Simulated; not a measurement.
# ReO2Tb, r2SCAN: a self-consistent calculation at fixed positions

Program: an electronic-structure code (development build), plane waves with its own PAW datasets. The system is an isolated atom, molecule or cluster in a periodic box.

## Input

Lengths are in Å, energies in eV and positions fractional. Keys for the starting density, mixing and convergence are left out.

```yaml
crystal:
  lattice:
    - [15.399775, 0.0, 0.0]
    - [0.0, 15.399775, 0.0]
    - [0.0, 0.0, 15.399775]
  atoms:
    - { symbol: Re, position: [0.5, 0.5, 0.5], spin: 2 }
    - { symbol: O, position: [0.5, 0.5, 0.371286958] }
    - { symbol: Tb, position: [0.5, 0.5, 0.242573916], spin: 6 }
    - { symbol: O, position: [0.628713042, 0.5, 0.242573916] }
kpoints:
  mp_grid: { grid: [1, 1, 1], shift: [0.0, 0.0, 0.0] }
magnetization:
  spin_polarized: true
scf:
  occupations: { method: fermi_dirac, width: 0.0456 }
hamiltonian:
  pseudopotentials: { kind: paw }
  xc: r2scan
basis:
  ecutwfc: 500
```

## Result

- Free energy: -21967.1264 eV per cell, -5491.7816 eV per atom (its zero depends on the PAW datasets)
- Energy extrapolated to zero smearing: -21967.1261 eV per cell
- Valence electrons: 46
- k-points at the start of the run: 1
- Spin: collinear
- Total spin moment of the cell: about 2.0 μB

Electrons near each atom are the smooth valence density's integral over a sphere (radii in Å: Re 1.40, O 0.95, Tb 1.40). The spheres may overlap, only waves up to 11 Å⁻¹ are summed, and the values aren't ionic charges. The spin moments are the program's own, from other spheres that don't overlap.

| Atom | Electrons | Spin moment, μB |
|---|---|---|
| Re 1 | 13.12 | -1.89 |
| O 2 | 5.72 | -0.07 |
| Tb 3 | 17.21 | 5.68 |
| O 4 | 5.56 | -0.06 |

Long-wave Fourier components of the smooth valence density, as its integral over the cell times exp(-iG·r), in electrons:

| h k l | d, Å | Re | Im |
|---|---|---|---|
| 0 0 1 | 15.400 | -17.8 | -28.8 |
| 0 1 0 | 15.400 | -45.0 | 0.00 |
| 1 0 0 | 15.400 | -42.9 | 4.81 |
| 0 1 1 | 10.889 | 17.4 | 28.3 |
| 0 1 -1 | 10.889 | 17.4 | -28.3 |
| 1 0 1 | 10.889 | 22.3 | 26.5 |
| 1 0 -1 | 10.889 | 12.7 | -25.9 |
| 1 1 0 | 10.889 | 42.0 | -4.72 |
| 1 -1 0 | 10.889 | 42.0 | -4.72 |
| 1 1 1 | 8.891 | -21.7 | -26.1 |
| 1 1 -1 | 8.891 | -12.4 | 25.5 |
| 1 -1 1 | 8.891 | -21.7 | -26.1 |
| 1 -1 -1 | 8.891 | -12.4 | 25.5 |
| 0 0 2 | 7.700 | -9.61 | 4.05 |

This state isn't known to be the ground state.
